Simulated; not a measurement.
# I2, r2SCAN: a self-consistent calculation at fixed positions

Program: an electronic-structure code (development build), plane waves with its own PAW datasets. The cell is a crystal's, with a point defect. It was generated, and needn't be a real material.

## Input

Lengths are in Å, energies in eV and positions fractional. Keys for the starting density, mixing and convergence are left out.

```yaml
crystal:
  lattice:
    - [2.242188, 3.846936, -0.026585]
    - [-2.207017, 3.826631, 0.010265]
    - [-0.057248, -0.014639, 6.908587]
  atoms:
    - { symbol: I, position: [0.25559, 0.409771, 0.294492] }
    - { symbol: I, position: [0.722819, 0.674741, 0.751439] }
kpoints:
  mp_grid: { grid: [5, 5, 3], shift: [0.5, 0.0, 0.0] }
magnetization:
  spin_polarized: false
scf:
  occupations: { method: fermi_dirac, width: 0.0193 }
  lower_state_search: "off"
hamiltonian:
  pseudopotentials: { kind: paw }
  xc: r2scan
basis:
  ecutwfc: 500
```

## Result

- Free energy: -15054.2724 eV per cell, -7527.1362 eV per atom (its zero depends on the PAW datasets)
- Energy extrapolated to zero smearing: -15054.2659 eV per cell
- Valence electrons: 34
- k-points at the start of the run: 38
- Spin: not polarised

Electrons near each atom are the smooth valence density's integral over a sphere (radii in Å: I 1.40). The spheres may overlap, only waves up to 11 Å⁻¹ are summed, and the values aren't ionic charges.

| Atom | Electrons |
|---|---|
| I 1 | 14.83 |
| I 2 | 14.83 |

Long-wave Fourier components of the smooth valence density, as its integral over the cell times exp(-iG·r), in electrons:

| h k l | d, Å | Re | Im |
|---|---|---|---|
| 0 0 1 | 6.908 | -4.05 | 0.59 |
| 1 0 0 | 3.864 | -2.44 | -0.17 |
| 1 1 0 | 3.837 | -15.6 | 3.13 |
| 0 1 0 | 3.833 | -15.5 | 4.22 |
| 0 0 2 | 3.454 | -20.8 | 6.17 |
| 1 0 -1 | 3.396 | 21.7 | 4.67 |
| 0 1 1 | 3.369 | -12.9 | 5.62 |
| 1 1 -1 | 3.360 | -14.2 | 0.76 |
| 1 0 1 | 3.349 | -21.2 | 1.62 |
| 1 1 1 | 3.348 | 17.0 | -6.06 |
| 0 1 -1 | 3.335 | 17.8 | -2.17 |
| 1 0 -2 | 2.596 | -2.73 | -1.02 |
| 0 1 2 | 2.582 | 12.6 | -7.79 |
| 1 1 -2 | 2.572 | 14.6 | 1.33 |

This state isn't known to be the ground state.
